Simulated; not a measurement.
# Ru4Sb4Fe4, PBE: a self-consistent calculation at fixed positions

Program: an electronic-structure code (development build), plane waves with its own PAW datasets. The cell is a known structure type with other elements put in, then strained and with its atoms displaced. It was generated, and needn't be a real material.

## Input

Lengths are in Å, energies in eV and positions fractional. Keys for the starting density, mixing and convergence are left out.

```yaml
crystal:
  lattice:
    - [6.379621, 0.058343, 0.078792]
    - [0.058343, 6.487213, -0.057807]
    - [0.078792, -0.057807, 6.414073]
  atoms:
    - { symbol: Ru, position: [0.991763, 0.002776, 0.006753] }
    - { symbol: Ru, position: [0.496019, 0.996705, 0.502888] }
    - { symbol: Ru, position: [0.501454, 0.511641, 0.991868] }
    - { symbol: Ru, position: [0.976393, 0.489451, 0.492191] }
    - { symbol: Sb, position: [0.355121, 0.367135, 0.384239] }
    - { symbol: Sb, position: [0.123517, 0.623979, 0.855596] }
    - { symbol: Sb, position: [0.884887, 0.136352, 0.642977] }
    - { symbol: Sb, position: [0.647059, 0.876643, 0.120953] }
    - { symbol: Fe, position: [0.622701, 0.631932, 0.624114] }
    - { symbol: Fe, position: [0.880584, 0.36593, 0.101844] }
    - { symbol: Fe, position: [0.117172, 0.870845, 0.3656] }
    - { symbol: Fe, position: [0.381116, 0.100573, 0.869431] }
kpoints:
  mp_grid: { grid: [3, 3, 3], shift: [0.5, 0.0, 0.5] }
magnetization:
  spin_polarized: false
scf:
  occupations: { method: fermi_dirac }
  lower_state_search: "off"
hamiltonian:
  pseudopotentials: { kind: paw }
  xc: pbe
basis:
  ecutwfc: 420
```

## Result

- Free energy: -67361.1952 eV per cell, -5613.4329 eV per atom (its zero depends on the PAW datasets)
- Energy extrapolated to zero smearing: -67360.6696 eV per cell
- Valence electrons: 188
- k-points at the start of the run: 14
- Spin: not polarised

Electrons near each atom are the smooth valence density's integral over a sphere (radii in Å: Ru 1.40, Sb 1.40, Fe 1.40). The spheres may overlap, only waves up to 11 Å⁻¹ are summed, and the values aren't ionic charges.

| Atom | Electrons |
|---|---|
| Ru 1 | 15.22 |
| Ru 2 | 15.01 |
| Ru 3 | 14.95 |
| Ru 4 | 15.13 |
| Sb 5 | 13.04 |
| Sb 6 | 13.06 |
| Sb 7 | 13.09 |
| Sb 8 | 13.16 |
| Fe 9 | 15.25 |
| Fe 10 | 15.25 |
| Fe 11 | 15.15 |
| Fe 12 | 15.19 |

Long-wave Fourier components of the smooth valence density, as its integral over the cell times exp(-iG·r), in electrons:

| h k l | d, Å | Re | Im |
|---|---|---|---|
| 0 1 0 | 6.486 | 2.15 | 0.75 |
| 0 0 1 | 6.412 | 1.21 | 3.84 |
| 1 0 0 | 6.377 | 3.37 | 2.63 |
| 0 1 -1 | 4.602 | 2.22 | -1.82 |
| 1 1 0 | 4.590 | -1.94 | -8.55 |
| 1 0 1 | 4.579 | 1.08 | -3.45 |
| 0 1 1 | 4.519 | 2.87 | -4.80 |
| 1 -1 0 | 4.506 | -0.92 | -0.50 |
| 1 0 -1 | 4.466 | 1.87 | 10.4 |
| 1 1 1 | 3.741 | 20.1 | -2.16 |
| 1 -1 1 | 3.740 | 10.8 | 2.17 |
| 1 1 -1 | 3.723 | 12.3 | 2.91 |
| 1 -1 -1 | 3.635 | 11.8 | 4.23 |
| 0 2 0 | 3.243 | 39.8 | 0.53 |

This state isn't known to be the ground state.
